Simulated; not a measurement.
# Pb4Fe3O8Br, PBE: a self-consistent calculation at fixed positions

Program: an electronic-structure code (development build), plane waves with its own PAW datasets. The cell is a known structure type with other elements put in, at an estimated volume. It was generated, and needn't be a real material.

## Input

Lengths are in Å, energies in eV and positions fractional. Keys for the starting density, mixing and convergence are left out.

```yaml
crystal:
  lattice:
    - [3.984929, 0.0, 0.0]
    - [0.0, 3.984929, 0.0]
    - [0.0, 0.0, 15.563588]
  atoms:
    - { symbol: Pb, position: [0.0, 0.0, 0.0] }
    - { symbol: Pb, position: [0.0, 0.0, 0.237] }
    - { symbol: Pb, position: [0.0, 0.0, 0.501] }
    - { symbol: Pb, position: [0.0, 0.0, 0.745] }
    - { symbol: Fe, position: [0.5, 0.5, 0.363] }
    - { symbol: Fe, position: [0.5, 0.5, 0.619] }
    - { symbol: Fe, position: [0.5, 0.5, 0.87] }
    - { symbol: O, position: [0.5, 0.0, 0.339] }
    - { symbol: O, position: [0.0, 0.5, 0.339] }
    - { symbol: O, position: [0.5, 0.5, 0.478] }
    - { symbol: O, position: [0.5, 0.0, 0.607] }
    - { symbol: O, position: [0.0, 0.5, 0.607] }
    - { symbol: O, position: [0.5, 0.5, 0.747] }
    - { symbol: O, position: [0.5, 0.0, 0.915] }
    - { symbol: O, position: [0.0, 0.5, 0.915] }
    - { symbol: Br, position: [0.5, 0.5, 0.121] }
kpoints:
  mp_grid: { grid: [5, 5, 2], shift: [0.0, 0.0, 0.5] }
magnetization:
  spin_polarized: false
scf:
  occupations: { method: fermi_dirac }
  lower_state_search: "off"
hamiltonian:
  pseudopotentials: { kind: paw }
  xc: pbe
basis:
  ecutwfc: 420
```

## Result

- Free energy: -68383.8251 eV per cell, -4273.9891 eV per atom (its zero depends on the PAW datasets)
- Energy extrapolated to zero smearing: -68383.5073 eV per cell
- Valence electrons: 159
- k-points at the start of the run: 6
- Spin: not polarised

Electrons near each atom are the smooth valence density's integral over a sphere (radii in Å: Pb 1.40, Fe 1.40, O 0.95, Br 1.40). The spheres may overlap, only waves up to 11 Å⁻¹ are summed, and the values aren't ionic charges.

| Atom | Electrons |
|---|---|
| Pb 1 | 11.91 |
| Pb 2 | 11.81 |
| Pb 3 | 11.75 |
| Pb 4 | 11.69 |
| Fe 5 | 16.15 |
| Fe 6 | 16.01 |
| Fe 7 | 15.68 |
| O 8 | 5.56 |
| O 9 | 5.56 |
| O 10 | 5.58 |
| O 11 | 5.59 |
| O 12 | 5.59 |
| O 13 | 5.57 |
| O 14 | 5.56 |
| O 15 | 5.56 |
| Br 16 | 6.07 |

Long-wave Fourier components of the smooth valence density, as its integral over the cell times exp(-iG·r), in electrons:

| h k l | d, Å | Re | Im |
|---|---|---|---|
| 0 0 1 | 15.564 | -16.8 | 14.2 |
| 0 0 2 | 7.782 | 1.44 | 16.4 |
| 0 0 3 | 5.188 | 15.3 | 20.4 |
| 0 1 0 | 3.985 | -15.4 | 0.00 |
| 1 0 0 | 3.985 | -15.4 | 0.00 |
| 0 0 4 | 3.891 | -16.8 | -4.62 |
| 0 1 1 | 3.860 | 11.5 | -9.86 |
| 0 1 -1 | 3.860 | 11.5 | 9.86 |
| 1 0 1 | 3.860 | 11.5 | -9.86 |
| 1 0 -1 | 3.860 | 11.5 | 9.86 |
| 0 1 2 | 3.547 | 1.90 | -11.7 |
| 0 1 -2 | 3.547 | 1.90 | 11.7 |
| 1 0 2 | 3.547 | 1.90 | -11.7 |
| 1 0 -2 | 3.547 | 1.90 | 11.7 |

This state isn't known to be the ground state.
